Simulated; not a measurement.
# K4As4Pt2, a composed functional: a self-consistent calculation at fixed positions

Program: an electronic-structure code (development build), plane waves with its own PAW datasets. The cell is a known structure type with other elements put in, then strained and with its atoms displaced. It was generated, and needn't be a real material.

## Input

Lengths are in Å, energies in eV and positions fractional. Keys for the starting density, mixing and convergence are left out.

```yaml
crystal:
  lattice:
    - [6.691526, 0.029299, 0.090102]
    - [3.315014, -6.853741, 0.073594]
    - [-0.078355, 0.023651, -5.820701]
  atoms:
    - { symbol: K, position: [0.373772, 0.211342, 0.779453] }
    - { symbol: K, position: [0.57025, 0.827954, 0.236664] }
    - { symbol: K, position: [0.779349, 0.44318, 0.738641] }
    - { symbol: K, position: [0.208218, 0.5638, 0.309405] }
    - { symbol: As, position: [0.310399, 0.779166, 0.759542] }
    - { symbol: As, position: [0.721848, 0.160171, 0.227595] }
    - { symbol: As, position: [0.039439, 0.214794, 0.22749] }
    - { symbol: As, position: [0.934626, 0.751869, 0.688676] }
    - { symbol: Pt, position: [0.953754, 0.035339, 0.992209] }
    - { symbol: Pt, position: [0.976545, 0.993813, 0.547769] }
kpoints:
  mp_grid: { grid: [3, 3, 3], shift: [0.5, 0.0, 0.0] }
magnetization:
  spin_polarized: false
scf:
  occupations: { method: methfessel_paxton, width: 0.0107 }
  lower_state_search: "off"
hamiltonian:
  pseudopotentials: { kind: paw }
  xc:
    exchange: { pbe: { weight: 1.0, kappa: 1.291, mu: 0.1259 } }
    correlation: lda
basis:
  ecutwfc: 420
```

## Result

- Free energy: -50461.8166 eV per cell, -5046.1817 eV per atom (its zero depends on the PAW datasets)
- Energy extrapolated to zero smearing: -50461.8166 eV per cell
- Valence electrons: 132
- k-points at the start of the run: 14
- Spin: not polarised

Electrons near each atom are the smooth valence density's integral over a sphere (radii in Å: K 1.40, As 1.40, Pt 1.40). The spheres may overlap, only waves up to 11 Å⁻¹ are summed, and the values aren't ionic charges.

| Atom | Electrons |
|---|---|
| K 1 | 7.83 |
| K 2 | 7.85 |
| K 3 | 7.92 |
| K 4 | 7.90 |
| As 5 | 14.15 |
| As 6 | 15.15 |
| As 7 | 14.61 |
| As 8 | 14.48 |
| Pt 9 | 17.83 |
| Pt 10 | 17.47 |

Long-wave Fourier components of the smooth valence density, as its integral over the cell times exp(-iG·r), in electrons:

| h k l | d, Å | Re | Im |
|---|---|---|---|
| 0 1 0 | 6.868 | 36.3 | -0.97 |
| 1 0 0 | 6.036 | 40.1 | 7.65 |
| 1 1 0 | 5.993 | 36.9 | 4.17 |
| 0 0 1 | 5.819 | -1.06 | 5.10 |
| 0 1 -1 | 4.458 | 33.9 | -8.19 |
| 0 1 1 | 4.421 | -24.2 | -16.1 |
| 1 1 -1 | 4.234 | 5.79 | -10.3 |
| 1 0 -1 | 4.233 | -14.8 | 0.02 |
| 1 0 1 | 4.147 | 4.81 | 3.86 |
| 1 1 1 | 4.118 | -0.71 | -6.04 |
| 1 -1 0 | 3.794 | 8.07 | 14.7 |
| 1 2 0 | 3.763 | 18.8 | -0.43 |
| 0 2 0 | 3.434 | -12.7 | -13.1 |
| 2 1 0 | 3.345 | 15.8 | 8.45 |

This state isn't known to be the ground state.
